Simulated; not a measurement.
# Co4O2, PBEsol: a self-consistent calculation at fixed positions

Program: an electronic-structure code (development build), plane waves with its own PAW datasets. The cell is a known structure type with other elements put in, at an estimated volume. It was generated, and needn't be a real material.

## Input

Lengths are in Å, energies in eV and positions fractional. Keys for the starting density, mixing and convergence are left out.

```yaml
crystal:
  lattice:
    - [2.84234, 0.0, 0.0]
    - [0.0, 4.587588, 0.0]
    - [0.0, 0.0, 4.32731]
  atoms:
    - { symbol: Co, position: [0.0, 0.325, 0.261], spin: 0.56, spin_axis: [0.44721, 0.0, 0.89443] }
    - { symbol: Co, position: [0.5, 0.175, 0.761], spin: 0.56, spin_axis: [0.44721, 0.0, -0.89443] }
    - { symbol: Co, position: [0.0, 0.675, 0.739], spin: 0.56, spin_axis: [0.44721, 0.0, 0.89443] }
    - { symbol: Co, position: [0.5, 0.825, 0.239], spin: 0.56, spin_axis: [0.44721, 0.0, -0.89443] }
    - { symbol: O, position: [0.0, 0.0, 0.0], spin: 0.6, spin_axis: [0.44721, 0.0, 0.89443] }
    - { symbol: O, position: [0.5, 0.5, 0.5], spin: 0.6, spin_axis: [0.44721, 0.0, 0.89443] }
kpoints:
  mp_grid: { grid: [6, 4, 4], shift: [0.0, 0.0, 0.0] }
magnetization:
  noncollinear: true
  spin_orbit: false
scf:
  occupations: { method: fermi_dirac }
hamiltonian:
  pseudopotentials: { kind: paw }
  xc: pbesol
total_charge: -1
basis:
  ecutwfc: 420
```

## Result

- Free energy: -21471.2360 eV per cell, -3578.5393 eV per atom (its zero depends on the PAW datasets)
- Valence electrons: 81
- Spin: spinor wavefunctions
- Total spin moment of the cell: about (6.7, 0.0, 1.6) μB

Electrons near each atom are the smooth valence density's integral over a sphere (radii in Å: Co 1.39, O 0.95). The spheres may overlap, only waves up to 11 Å⁻¹ are summed, and the values aren't ionic charges. The spin moments are the program's own, under a smooth weight round each atom that overlaps its neighbours', so an atom can show some of a neighbour's spin and they needn't add up to the total.

| Atom | Electrons | Spin moment (x, y, z), μB |
|---|---|---|
| Co 1 | 17.56 | 1.57, 0.00, 0.38 |
| Co 2 | 17.56 | 1.57, 0.00, 0.38 |
| Co 3 | 17.56 | 1.57, 0.00, 0.38 |
| Co 4 | 17.56 | 1.57, 0.00, 0.38 |
| O 5 | 5.92 | 0.65, 0.00, 0.16 |
| O 6 | 5.92 | 0.65, 0.00, 0.16 |

Long-wave Fourier components of the smooth valence density, as its integral over the cell times exp(-iG·r), in electrons:

| h k l | d, Å | Re | Im |
|---|---|---|---|
| 0 1 1 | 3.148 | 10.3 | 0.00 |
| 0 1 -1 | 3.148 | 10.3 | 0.00 |
| 1 1 0 | 2.416 | -12.8 | 0.00 |
| 1 -1 0 | 2.416 | -12.8 | 0.00 |
| 1 0 1 | 2.376 | 4.21 | 0.00 |
| 1 0 -1 | 2.376 | 4.21 | 0.00 |
| 0 2 0 | 2.294 | -18.2 | 0.00 |
| 0 0 2 | 2.164 | -34.0 | 0.00 |
| 1 1 1 | 2.110 | -35.7 | 0.00 |
| 1 1 -1 | 2.110 | 35.7 | 0.00 |
| 1 -1 1 | 2.110 | 35.7 | 0.00 |
| 1 -1 -1 | 2.110 | -35.7 | 0.00 |
| 0 2 1 | 2.027 | 31.4 | 0.00 |
| 0 2 -1 | 2.027 | -31.4 | 0.00 |

This state isn't known to be the ground state.
